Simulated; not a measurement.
# SmZnAs3, a composed functional: a self-consistent calculation at fixed positions

Program: an electronic-structure code (development build), plane waves with its own PAW datasets. The cell is a known structure type with other elements put in, at an estimated volume. It was generated, and needn't be a real material.

## Input

Lengths are in Å, energies in eV and positions fractional. Keys for the starting density, mixing and convergence are left out.

```yaml
crystal:
  lattice:
    - [4.649614, 0.0, 0.0]
    - [0.0, 4.649614, 0.0]
    - [0.0, 0.0, 4.649614]
  atoms:
    - { symbol: Sm, position: [0.0, 0.0, 0.0] }
    - { symbol: Zn, position: [0.5, 0.5, 0.5] }
    - { symbol: As, position: [0.0, 0.5, 0.5] }
    - { symbol: As, position: [0.5, 0.0, 0.5] }
    - { symbol: As, position: [0.5, 0.5, 0.0] }
kpoints:
  mp_grid: { grid: [4, 4, 4], shift: [0, 0, 0] }
magnetization:
  spin_polarized: false
scf:
  occupations: { method: cold, width: 0.0158 }
hamiltonian:
  pseudopotentials: { kind: paw }
  xc:
    exchange: pbe
    correlation: pbe
    exx: [{ coeff: 0.251, omega: 0.502 }, { coeff: 0.053 }]
basis:
  ecutwfc: 420
```

## Result

- Free energy: -26131.0018 eV per cell, -5226.2004 eV per atom (its zero depends on the PAW datasets)
- Energy extrapolated to zero smearing: -26131.0018 eV per cell
- Valence electrons: 73
- k-points at the start of the run: 10
- Spin: not polarised

Electrons near each atom are the smooth valence density's integral over a sphere (radii in Å: Sm 1.40, Zn 1.40, As 1.40). The spheres may overlap, only waves up to 11 Å⁻¹ are summed, and the values aren't ionic charges.

| Atom | Electrons |
|---|---|
| Sm 1 | 13.66 |
| Zn 2 | 12.16 |
| As 3 | 14.07 |
| As 4 | 14.07 |
| As 5 | 14.07 |

Long-wave Fourier components of the smooth valence density, as its integral over the cell times exp(-iG·r), in electrons:

| h k l | d, Å | Re | Im |
|---|---|---|---|
| 0 0 1 | 4.650 | -10.6 | 0.00 |
| 0 1 0 | 4.650 | -10.6 | 0.00 |
| 1 0 0 | 4.650 | -10.6 | 0.00 |
| 0 1 1 | 3.288 | 7.61 | 0.00 |
| 0 1 -1 | 3.288 | 7.61 | 0.00 |
| 1 0 1 | 3.288 | 7.61 | 0.00 |
| 1 0 -1 | 3.288 | 7.61 | 0.00 |
| 1 1 0 | 3.288 | 7.61 | 0.00 |
| 1 -1 0 | 3.288 | 7.61 | 0.00 |
| 1 1 1 | 2.684 | 27.7 | 0.00 |
| 1 1 -1 | 2.684 | 27.7 | 0.00 |
| 1 -1 1 | 2.684 | 27.7 | 0.00 |
| 1 -1 -1 | 2.684 | 27.7 | 0.00 |
| 0 0 2 | 2.325 | 38.4 | 0.00 |

This state isn't known to be the ground state.
